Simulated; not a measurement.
# HSnGaCa4NP, PBE: a self-consistent calculation at fixed positions

Program: an electronic-structure code (development build), plane waves with its own PAW datasets. The cell is a stack of two films. It was generated, and needn't be a real material.

## Input

Lengths are in Å, energies in eV and positions fractional. Keys for the starting density, mixing and convergence are left out.

```yaml
crystal:
  lattice:
    - [4.58478, 0.026784, -0.014019]
    - [0.028496, 4.862278, 0.013951]
    - [-0.02878, 0.026919, 9.400653]
  atoms:
    - { symbol: H, position: [0.933132, 0.469786, 0.068095] }
    - { symbol: Sn, position: [0.902674, 0.962426, 0.336161] }
    - { symbol: Ga, position: [0.894334, 0.14488, 0.082902] }
    - { symbol: Ca, position: [0.410763, 0.51276, 0.167305] }
    - { symbol: Ca, position: [0.355273, 0.6455, 0.575201] }
    - { symbol: Ca, position: [0.860947, 0.624478, 0.809421] }
    - { symbol: Ca, position: [0.378974, 0.097532, 0.811131] }
    - { symbol: "N", position: [0.364694, 0.641899, 0.835735] }
    - { symbol: P, position: [0.85383, 0.141342, 0.57551] }
kpoints:
  mp_grid: { grid: [4, 4, 2], shift: [0.5, 0.5, 0.5] }
magnetization:
  spin_polarized: false
scf:
  occupations: { method: fermi_dirac }
  lower_state_search: "off"
hamiltonian:
  pseudopotentials: { kind: paw }
  xc: pbe
basis:
  ecutwfc: 420
```

## Result

- Free energy: -18234.0476 eV per cell, -2026.0053 eV per atom (its zero depends on the PAW datasets)
- Energy extrapolated to zero smearing: -18233.9986 eV per cell
- Valence electrons: 78
- k-points at the start of the run: 16
- Spin: not polarised

Electrons near each atom are the smooth valence density's integral over a sphere (radii in Å: H 0.66, Sn 1.40, Ga 1.40, Ca 1.40, N 1.02, P 1.39). The spheres may overlap, only waves up to 11 Å⁻¹ are summed, and the values aren't ionic charges.

| Atom | Electrons |
|---|---|
| H 1 | 0.69 |
| Sn 2 | 12.34 |
| Ga 3 | 12.18 |
| Ca 4 | 8.35 |
| Ca 5 | 8.45 |
| Ca 6 | 8.64 |
| Ca 7 | 8.58 |
| N 8 | 4.74 |
| P 9 | 4.43 |

Long-wave Fourier components of the smooth valence density, as its integral over the cell times exp(-iG·r), in electrons:

| h k l | d, Å | Re | Im |
|---|---|---|---|
| 0 0 1 | 9.400 | 6.61 | 1.84 |
| 0 1 0 | 4.862 | 4.80 | 2.19 |
| 0 0 2 | 4.700 | -9.57 | -1.44 |
| 1 0 0 | 4.585 | 5.98 | 3.43 |
| 0 1 1 | 4.329 | -9.74 | -17.6 |
| 0 1 -1 | 4.308 | 4.22 | -0.96 |
| 1 0 -1 | 4.131 | -7.86 | 13.0 |
| 1 0 1 | 4.111 | 10.0 | -8.38 |
| 0 1 2 | 3.389 | -8.07 | 3.07 |
| 0 1 -2 | 3.370 | 9.90 | -14.0 |
| 1 1 0 | 3.355 | 20.0 | 5.10 |
| 1 -1 0 | 3.316 | 8.78 | 15.9 |
| 1 0 -2 | 3.292 | 5.63 | -1.38 |
| 1 0 2 | 3.272 | 1.54 | 4.67 |

This state isn't known to be the ground state.
